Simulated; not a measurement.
# Au2Br6Cs2, a composed functional: a self-consistent calculation at fixed positions

Program: an electronic-structure code (development build), plane waves with its own PAW datasets. The cell is strained, with displaced atoms. It was generated, and needn't be a real material.

## Input

Lengths are in Å, energies in eV and positions fractional. Keys for the starting density, mixing and convergence are left out.

```yaml
crystal:
  lattice:
    - [0.016055, 7.593771, -0.011908]
    - [7.593959, 0.016055, 0.058469]
    - [3.762402, 3.81359, -5.615634]
  atoms:
    - { symbol: Au, position: [0.978262, 0.053504, 0.02045] }
    - { symbol: Au, position: [0.43425, 0.554275, 0.022931] }
    - { symbol: Br, position: [0.222687, 0.226196, 0.029928] }
    - { symbol: Br, position: [0.176119, 0.721039, 0.021292] }
    - { symbol: Br, position: [0.815465, 0.801762, 0.955568] }
    - { symbol: Br, position: [0.732182, 0.243103, 0.048759] }
    - { symbol: Br, position: [0.74218, 0.696937, 0.543478] }
    - { symbol: Br, position: [0.289019, 0.297426, 0.3722] }
    - { symbol: Cs, position: [0.762161, 0.219176, 0.52485] }
    - { symbol: Cs, position: [0.234654, 0.727992, 0.52763] }
kpoints:
  mp_grid: { grid: [2, 2, 2], shift: [0, 0, 0] }
magnetization:
  spin_polarized: false
scf:
  occupations: { method: fermi_dirac }
hamiltonian:
  pseudopotentials: { kind: paw }
  xc:
    exchange: pbe
    correlation: pbe
    exx: { coeff: 0.474, omega: 0.3 }
basis:
  ecutwfc: 420
```

## Result

The hybrid ran on the mesh above. Its free energy and density were then corrected to a 3×3×3 mesh, by adding the change that a PBE run showed between the two meshes.

- Free energy: -54395.7833 eV per cell, -5439.5783 eV per atom (its zero depends on the PAW datasets)
- Valence electrons: 98
- k-points at the start of the run: 8
- Spin: not polarised

Electrons near each atom are the smooth valence density's integral over a sphere (radii in Å: Au 1.40, Br 1.40, Cs 1.40). The spheres may overlap, only waves up to 11 Å⁻¹ are summed, and the values aren't ionic charges.

| Atom | Electrons |
|---|---|
| Au 1 | 17.92 |
| Au 2 | 18.24 |
| Br 3 | 6.23 |
| Br 4 | 6.22 |
| Br 5 | 6.09 |
| Br 6 | 6.19 |
| Br 7 | 6.09 |
| Br 8 | 6.65 |
| Cs 9 | 6.69 |
| Cs 10 | 6.69 |

Long-wave Fourier components of the smooth valence density, as its integral over the cell times exp(-iG·r), in electrons:

| h k l | d, Å | Re | Im |
|---|---|---|---|
| 0 1 0 | 6.343 | -1.33 | -0.17 |
| 1 0 1 | 6.308 | -1.17 | -4.77 |
| 1 0 0 | 6.290 | 5.96 | -3.95 |
| 0 1 1 | 6.254 | -4.50 | -0.28 |
| 0 0 1 | 5.638 | 32.0 | -6.71 |
| 1 1 1 | 5.381 | 29.4 | -1.03 |
| 1 -1 0 | 5.358 | 24.8 | 16.8 |
| 1 1 0 | 3.909 | 29.5 | 5.01 |
| 1 -1 1 | 3.909 | 26.9 | 9.55 |
| 1 1 2 | 3.876 | 28.0 | -12.9 |
| 1 -1 -1 | 3.859 | 21.9 | 18.0 |
| 2 0 1 | 3.797 | 26.4 | 8.94 |
| 0 2 1 | 3.797 | 19.6 | -15.3 |
| 0 1 -1 | 3.389 | 8.16 | -1.89 |

This state isn't known to be the ground state.
